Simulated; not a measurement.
# Sm2Cs2Se6Zn2, r2SCAN: a self-consistent calculation at fixed positions

Program: an electronic-structure code (development build), plane waves with its own PAW datasets. The cell is strained, with displaced atoms. It was generated, and needn't be a real material.

## Input

Lengths are in Å, energies in eV and positions fractional. Keys for the starting density, mixing and convergence are left out.

```yaml
crystal:
  lattice:
    - [4.18047, -0.035595, -0.009569]
    - [2.157091, -7.86365, -0.03734]
    - [0.025333, -0.045888, -11.174664]
  atoms:
    - { symbol: Sm, position: [0.961022, 0.00382, 0.992724] }
    - { symbol: Sm, position: [0.011464, 0.005356, 0.501682] }
    - { symbol: Cs, position: [0.764838, 0.53647, 0.756822] }
    - { symbol: Cs, position: [0.286467, 0.475022, 0.237284] }
    - { symbol: Se, position: [0.3722, 0.260918, 0.951136] }
    - { symbol: Se, position: [0.642227, 0.744058, 0.435152] }
    - { symbol: Se, position: [0.668952, 0.746257, 0.061623] }
    - { symbol: Se, position: [0.365139, 0.259486, 0.541882] }
    - { symbol: Se, position: [0.063662, 0.905298, 0.747199] }
    - { symbol: Se, position: [0.896202, 0.118857, 0.240247] }
    - { symbol: Zn, position: [0.428365, 0.077738, 0.744986] }
    - { symbol: Zn, position: [0.53175, 0.919695, 0.273605] }
kpoints:
  mp_grid: { grid: [5, 3, 2], shift: [0.0, 0.5, 0.5] }
magnetization:
  spin_polarized: false
scf:
  occupations: { method: cold, width: 0.27 }
hamiltonian:
  pseudopotentials: { kind: paw }
  xc: r2scan
basis:
  ecutwfc: 500
```

## Result

- Free energy: -67415.7608 eV per cell, -5617.9801 eV per atom (its zero depends on the PAW datasets)
- Energy extrapolated to zero smearing: -67415.7624 eV per cell
- Valence electrons: 170
- k-points at the start of the run: 15
- Spin: not polarised

Electrons near each atom are the smooth valence density's integral over a sphere (radii in Å: Sm 1.40, Cs 1.40, Se 1.40, Zn 1.40). The spheres may overlap, only waves up to 11 Å⁻¹ are summed, and the values aren't ionic charges.

| Atom | Electrons |
|---|---|
| Sm 1 | 13.61 |
| Sm 2 | 13.60 |
| Cs 3 | 6.68 |
| Cs 4 | 6.70 |
| Se 5 | 15.04 |
| Se 6 | 15.13 |
| Se 7 | 15.03 |
| Se 8 | 15.03 |
| Se 9 | 15.23 |
| Se 10 | 15.11 |
| Zn 11 | 11.19 |
| Zn 12 | 11.26 |

Long-wave Fourier components of the smooth valence density, as the integral over the cell of the density times exp(-iG·r), in electrons:

| h k l | d, Å | Re | Im |
|---|---|---|---|
| 0 0 1 | 11.174 | -0.45 | -2.35 |
| 0 1 0 | 7.845 | 54.2 | -1.91 |
| 0 1 1 | 6.445 | 7.18 | 1.30 |
| 0 1 -1 | 6.396 | -11.2 | -3.12 |
| 0 0 2 | 5.587 | 8.30 | 2.07 |
| 0 1 2 | 4.569 | -8.48 | -1.83 |
| 0 1 -2 | 4.533 | -4.24 | -4.50 |
| 1 1 0 | 4.056 | -11.6 | 3.90 |
| 1 0 0 | 4.022 | -7.01 | 4.85 |
| 0 2 0 | 3.922 | -4.70 | -0.87 |
| 1 1 1 | 3.821 | -7.84 | 7.02 |
| 1 1 -1 | 3.805 | 10.2 | 4.68 |
| 1 0 1 | 3.787 | 25.7 | 10.0 |
| 1 0 -1 | 3.782 | -19.8 | 0.40 |

This state isn't known to be the ground state. Spin polarisation was switched off, and a magnetic state may lie much lower.
